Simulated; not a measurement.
# Ba2CaMoO6, PBE: a self-consistent calculation at fixed positions

Program: an electronic-structure code (development build), plane waves with its own PAW datasets. The cell matches entry 1563078 of the Crystallography Open Database, at 1.046 times its volume per atom.

## Input

Lengths are in Å, energies in eV and positions fractional. Keys for the starting density, mixing and convergence are left out.

```yaml
crystal:
  lattice:
    - [0.0, 4.253104, 4.253104]
    - [4.253104, 0.0, 4.253104]
    - [4.253104, 4.253104, 0.0]
  atoms:
    - { symbol: Ba, position: [0.25, 0.25, 0.25] }
    - { symbol: Ba, position: [0.75, 0.75, 0.75] }
    - { symbol: Ca, position: [0.0, 0.0, 0.0] }
    - { symbol: Mo, position: [0.5, 0.5, 0.5] }
    - { symbol: O, position: [0.72814, 0.27186, 0.27186] }
    - { symbol: O, position: [0.27186, 0.72814, 0.27186] }
    - { symbol: O, position: [0.27186, 0.72814, 0.72814] }
    - { symbol: O, position: [0.72814, 0.27186, 0.72814] }
    - { symbol: O, position: [0.27186, 0.27186, 0.72814] }
    - { symbol: O, position: [0.72814, 0.72814, 0.27186] }
kpoints:
  mp_grid: { grid: [4, 4, 4], shift: [0.0, 0.0, 0.0] }
magnetization:
  spin_polarized: false
scf:
  occupations: { method: gaussian, width: 0.0175 }
  lower_state_search: "off"
hamiltonian:
  pseudopotentials: { kind: paw }
  xc: pbe
basis:
  ecutwfc: 420
```

## Result

- Free energy: -22088.6501 eV per cell, -2208.8650 eV per atom (its zero depends on the PAW datasets)
- Energy extrapolated to zero smearing: -22088.6501 eV per cell
- Valence electrons: 80
- k-points at the start of the run: 8
- Spin: not polarised

Electrons near each atom are the smooth valence density's integral over a sphere (radii in Å: Ba 1.40, Ca 1.40, Mo 1.40, O 0.95). The spheres may overlap, only waves up to 11 Å⁻¹ are summed, and the values aren't ionic charges.

| Atom | Electrons |
|---|---|
| Ba 1 | 7.33 |
| Ba 2 | 7.33 |
| Ca 3 | 8.73 |
| Mo 4 | 13.56 |
| O 5 | 5.69 |
| O 6 | 5.69 |
| O 7 | 5.69 |
| O 8 | 5.69 |
| O 9 | 5.69 |
| O 10 | 5.69 |

Long-wave Fourier components of the smooth valence density, as its integral over the cell times exp(-iG·r), in electrons:

| h k l | d, Å | Re | Im |
|---|---|---|---|
| 0 0 1 | 4.911 | -7.45 | 0.00 |
| 0 1 0 | 4.911 | -7.45 | 0.00 |
| 1 0 0 | 4.911 | -7.45 | 0.00 |
| 1 1 1 | 4.911 | -7.45 | 0.00 |
| 0 1 1 | 4.253 | 16.9 | 0.00 |
| 1 0 1 | 4.253 | 16.9 | 0.00 |
| 1 1 0 | 4.253 | 16.9 | 0.00 |
| 0 1 -1 | 3.007 | 11.6 | 0.00 |
| 1 0 -1 | 3.007 | 11.6 | 0.00 |
| 1 1 2 | 3.007 | 11.6 | 0.00 |
| 1 -1 0 | 3.007 | 11.6 | 0.00 |
| 1 2 1 | 3.007 | 11.6 | 0.00 |
| 2 1 1 | 3.007 | 11.6 | 0.00 |
| 0 1 2 | 2.565 | -0.29 | 0.00 |

This state isn't known to be the ground state.
